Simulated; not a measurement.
# SeCl6Ba, PBE: a self-consistent calculation at fixed positions

Program: an electronic-structure code (development build), plane waves with its own PAW datasets. The cell is disordered. It was generated, and needn't be a real material.

## Input

Lengths are in Å, energies in eV and positions fractional. Keys for the starting density, mixing and convergence are left out.

```yaml
crystal:
  lattice:
    - [6.62161, -0.267907, 0.04955]
    - [1.597896, 7.787682, -1.887657]
    - [1.062324, -0.485174, 4.845336]
  atoms:
    - { symbol: Se, position: [0.304674, 0.86676, 0.550285] }
    - { symbol: Cl, position: [0.87549, 0.269637, 0.524603] }
    - { symbol: Cl, position: [0.58814, 0.443313, 0.082957] }
    - { symbol: Cl, position: [0.48876, 0.170062, 0.532255] }
    - { symbol: Cl, position: [0.679467, 0.950021, 0.951898] }
    - { symbol: Cl, position: [0.259102, 0.168456, 0.079768] }
    - { symbol: Cl, position: [0.652787, 0.61575, 0.621568] }
    - { symbol: Ba, position: [0.075016, 0.59757, 0.990217] }
kpoints:
  mp_grid: { grid: [3, 3, 4], shift: [0.5, 0.5, 0.5] }
magnetization:
  spin_polarized: false
scf:
  occupations: { method: fermi_dirac }
  lower_state_search: "off"
hamiltonian:
  pseudopotentials: { kind: paw }
  xc: pbe
basis:
  ecutwfc: 420
```

## Result

- Free energy: -17896.7742 eV per cell, -2237.0968 eV per atom (its zero depends on the PAW datasets)
- Energy extrapolated to zero smearing: -17896.5803 eV per cell
- Valence electrons: 68
- k-points at the start of the run: 18
- Spin: not polarised

Electrons near each atom are the smooth valence density's integral over a sphere (radii in Å: Se 1.40, Cl 1.28, Ba 1.40). The spheres may overlap, only waves up to 11 Å⁻¹ are summed, and the values aren't ionic charges.

| Atom | Electrons |
|---|---|
| Se 1 | 14.50 |
| Cl 2 | 5.97 |
| Cl 3 | 6.04 |
| Cl 4 | 5.95 |
| Cl 5 | 6.00 |
| Cl 6 | 5.97 |
| Cl 7 | 6.00 |
| Ba 8 | 7.22 |

Long-wave Fourier components of the smooth valence density, as its integral over the cell times exp(-iG·r), in electrons:

| h k l | d, Å | Re | Im |
|---|---|---|---|
| 0 1 0 | 7.641 | 4.30 | 2.23 |
| 1 0 0 | 6.283 | -11.6 | -5.41 |
| 1 1 0 | 5.521 | -0.10 | -11.3 |
| 0 1 -1 | 4.659 | -1.93 | -5.88 |
| 0 0 1 | 4.598 | -6.53 | 6.35 |
| 1 -1 0 | 4.381 | -11.9 | -9.92 |
| 1 0 1 | 4.337 | 4.62 | 3.52 |
| 1 -1 1 | 4.029 | 12.0 | -0.27 |
| 0 2 0 | 3.820 | -1.22 | 2.43 |
| 1 2 0 | 3.663 | 0.98 | 1.12 |
| 1 1 1 | 3.558 | -6.42 | 17.4 |
| 0 2 -1 | 3.555 | 13.8 | -7.61 |
| 1 1 -1 | 3.509 | -13.1 | 17.0 |
| 0 1 1 | 3.475 | -14.3 | -0.77 |

This state isn't known to be the ground state.
